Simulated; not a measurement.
# GeI4, a composed functional: a self-consistent calculation at fixed positions

Program: an electronic-structure code (development build), plane waves with its own PAW datasets. The cell is a known structure type with other elements put in, at an estimated volume. It was generated, and needn't be a real material.

## Input

Lengths are in Å, energies in eV and positions fractional. Keys for the starting density, mixing and convergence are left out.

```yaml
crystal:
  lattice:
    - [6.026023, 0.0, 0.0]
    - [0.0, 6.026023, 0.0]
    - [0.0, 0.0, 6.026023]
  atoms:
    - { symbol: Ge, position: [0.0, 0.0, 0.0] }
    - { symbol: I, position: [0.25, 0.25, 0.25] }
    - { symbol: I, position: [0.75, 0.75, 0.25] }
    - { symbol: I, position: [0.25, 0.75, 0.75] }
    - { symbol: I, position: [0.75, 0.25, 0.75] }
kpoints:
  mp_grid: { grid: [2, 2, 2], shift: [0, 0, 0] }
magnetization:
  spin_polarized: false
scf:
  occupations: { method: gaussian, width: 0.2471 }
hamiltonian:
  pseudopotentials: { kind: paw }
  xc:
    exchange: hjs_pbesol
    correlation: pbesol
    exx: { coeff: 0.22, omega: 0.157 }
basis:
  ecutwfc: 420
```

## Result

The hybrid ran on the mesh above. Its free energy and density were then corrected to a 3×3×3 mesh, by adding the change that a PBEsol run showed between the two meshes.

- Free energy: -34087.6203 eV per cell, -6817.5241 eV per atom (its zero depends on the PAW datasets)
- Valence electrons: 82
- k-points at the start of the run: 4
- Spin: not polarised

Electrons near each atom are the smooth valence density's integral over a sphere (radii in Å: Ge 1.40, I 1.40). The spheres may overlap, only waves up to 11 Å⁻¹ are summed, and the values aren't ionic charges.

| Atom | Electrons |
|---|---|
| Ge 1 | 12.74 |
| I 2 | 15.05 |
| I 3 | 15.05 |
| I 4 | 15.05 |
| I 5 | 15.05 |

Long-wave Fourier components of the smooth valence density, as the integral over the cell of the density times exp(-iG·r), in electrons:

| h k l | d, Å | Re | Im |
|---|---|---|---|
| 0 0 1 | 6.026 | 12.4 | 0.00 |
| 0 1 0 | 6.026 | 12.4 | 0.00 |
| 1 0 0 | 6.026 | 12.4 | 0.00 |
| 0 1 1 | 4.261 | 10.9 | 0.00 |
| 0 1 -1 | 4.261 | 10.9 | 0.00 |
| 1 0 1 | 4.261 | 10.9 | 0.00 |
| 1 0 -1 | 4.261 | 10.9 | 0.00 |
| 1 1 0 | 4.261 | 10.9 | 0.00 |
| 1 -1 0 | 4.261 | 10.9 | 0.00 |
| 1 1 1 | 3.479 | 10.3 | 45.3 |
| 1 1 -1 | 3.479 | 10.3 | -45.3 |
| 1 -1 1 | 3.479 | 10.3 | -45.3 |
| 1 -1 -1 | 3.479 | 10.3 | 45.3 |
| 0 0 2 | 3.013 | -30.9 | 0.00 |

This state isn't known to be the ground state.
